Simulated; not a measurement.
# Ag2YSb2, a composed functional: a self-consistent calculation at fixed positions

Program: an electronic-structure code (development build), plane waves with its own PAW datasets. The cell is a known structure type with other elements put in, then strained and with its atoms displaced. It was generated, and needn't be a real material.

## Input

Lengths are in Å, energies in eV and positions fractional. Keys for the starting density, mixing and convergence are left out.

```yaml
crystal:
  lattice:
    - [4.462085, -0.008214, 0.05223]
    - [-2.238156, 3.94867, 0.01728]
    - [0.087784, 0.084217, 7.496997]
  atoms:
    - { symbol: Ag, position: [0.350877, 0.668249, 0.632258] }
    - { symbol: Ag, position: [0.726693, 0.373642, 0.400364] }
    - { symbol: "Y", position: [0.971549, 0.994024, 0.064403] }
    - { symbol: Sb, position: [0.33517, 0.67211, 0.258988] }
    - { symbol: Sb, position: [0.673841, 0.336546, 0.765194] }
kpoints:
  mp_grid: { grid: [5, 5, 3], shift: [0.0, 0.5, 0.5] }
magnetization:
  spin_polarized: false
scf:
  occupations: { method: fermi_dirac }
  lower_state_search: "off"
hamiltonian:
  pseudopotentials: { kind: paw }
  xc: { exchange: r2scan, correlation: pbesol }
basis:
  ecutwfc: 500
```

## Result

- Free energy: -32110.2490 eV per cell, -6422.0498 eV per atom (its zero depends on the PAW datasets)
- Energy extrapolated to zero smearing: -32110.2191 eV per cell
- Valence electrons: 79
- k-points at the start of the run: 38
- Spin: not polarised

Electrons near each atom are the smooth valence density's integral over a sphere (radii in Å: Ag 1.40, Y 1.40, Sb 1.40). The spheres may overlap, only waves up to 11 Å⁻¹ are summed, and the values aren't ionic charges.

| Atom | Electrons |
|---|---|
| Ag 1 | 18.08 |
| Ag 2 | 18.14 |
| Y 3 | 8.76 |
| Sb 4 | 13.39 |
| Sb 5 | 13.16 |

Long-wave Fourier components of the smooth valence density, as its integral over the cell times exp(-iG·r), in electrons:

| h k l | d, Å | Re | Im |
|---|---|---|---|
| 0 0 1 | 7.494 | -17.0 | -1.04 |
| 0 1 0 | 3.944 | -21.6 | 2.93 |
| 1 -1 0 | 3.890 | -19.5 | 2.69 |
| 1 0 0 | 3.876 | -14.7 | 4.14 |
| 0 0 2 | 3.747 | -13.1 | -2.23 |
| 0 1 1 | 3.522 | 20.6 | -3.40 |
| 1 0 1 | 3.488 | 11.8 | -7.98 |
| 1 -1 1 | 3.466 | 17.3 | -1.67 |
| 0 1 -1 | 3.458 | 15.0 | 0.92 |
| 1 -1 -1 | 3.439 | 14.3 | 1.56 |
| 1 0 -1 | 3.400 | 12.7 | 5.30 |
| 0 1 2 | 2.747 | 28.1 | -10.6 |
| 1 0 2 | 2.737 | -9.41 | 5.80 |
| 1 -1 2 | 2.712 | 30.2 | -10.1 |

This state isn't known to be the ground state.
